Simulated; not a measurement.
# Be4Co4, r2SCAN: a self-consistent calculation at fixed positions

Program: an electronic-structure code (development build), plane waves with its own PAW datasets. The cell is a crystal's, with a point defect. It was generated, and needn't be a real material.

## Input

Lengths are in Å, energies in eV and positions fractional. Keys for the starting density, mixing and convergence are left out.

```yaml
crystal:
  lattice:
    - [5.18656, 0.019383, 0.028621]
    - [0.019383, 5.179886, -0.020338]
    - [0.014311, -0.010169, 2.594941]
  atoms:
    - { symbol: Be, position: [0.998576, 0.98864, 0.001535] }
    - { symbol: Co, position: [0.970326, 0.555759, 0.003087], spin: 3.0 }
    - { symbol: Be, position: [0.518838, 0.064162, 0.927034] }
    - { symbol: Be, position: [0.507287, 0.456351, 0.083562] }
    - { symbol: Co, position: [0.27454, 0.227208, 0.498307], spin: 3.0 }
    - { symbol: Be, position: [0.316304, 0.76356, 0.389823] }
    - { symbol: Co, position: [0.727631, 0.292051, 0.578436], spin: 3.0 }
    - { symbol: Co, position: [0.748318, 0.782173, 0.580528], spin: 3.0 }
kpoints:
  mp_grid: { grid: [4, 4, 7], shift: [0.0, 0.5, 0.0] }
magnetization:
  spin_polarized: true
scf:
  occupations: { method: fermi_dirac }
hamiltonian:
  pseudopotentials: { kind: paw }
  xc: r2scan
basis:
  ecutwfc: 500
```

## Result

- Free energy: -20896.8955 eV per cell, -2612.1119 eV per atom (its zero depends on the PAW datasets)
- Energy extrapolated to zero smearing: -20896.8305 eV per cell
- Valence electrons: 76
- k-points at the start of the run: 56
- Spin: collinear
- Total spin moment of the cell: about 3.5 μB

Electrons near each atom are the smooth valence density's integral over a sphere (radii in Å: Be 1.31, Co 1.39). The spheres may overlap, only waves up to 11 Å⁻¹ are summed, and the values aren't ionic charges. The spin moments are the program's own, from other spheres that don't overlap.

| Atom | Electrons | Spin moment, μB |
|---|---|---|
| Be 1 | 2.54 | -0.04 |
| Co 2 | 17.64 | 1.75 |
| Be 3 | 3.67 | -0.02 |
| Be 4 | 3.42 | -0.02 |
| Co 5 | 17.39 | 0.29 |
| Be 6 | 2.13 | -0.03 |
| Co 7 | 17.81 | 0.67 |
| Co 8 | 17.78 | 1.10 |

Long-wave Fourier components of the smooth valence density, as its integral over the cell times exp(-iG·r), in electrons:

| h k l | d, Å | Re | Im |
|---|---|---|---|
| 1 0 0 | 5.186 | 8.32 | 17.1 |
| 0 1 0 | 5.180 | -11.6 | -9.21 |
| 1 1 0 | 3.679 | -25.4 | 3.75 |
| 1 -1 0 | 3.651 | 2.27 | -14.1 |
| 0 0 1 | 2.595 | -19.6 | 10.6 |
| 2 0 0 | 2.593 | -22.1 | 4.44 |
| 0 2 0 | 2.590 | -22.4 | -0.30 |
| 1 0 1 | 2.331 | 2.97 | -6.91 |
| 0 1 -1 | 2.327 | -10.8 | 13.8 |
| 2 1 0 | 2.326 | -11.1 | 10.3 |
| 1 2 0 | 2.324 | -0.33 | -14.3 |
| 0 1 1 | 2.313 | -10.9 | 14.1 |
| 2 -1 0 | 2.312 | -9.10 | -15.1 |
| 1 0 -1 | 2.310 | 24.0 | -5.04 |

This state isn't known to be the ground state.
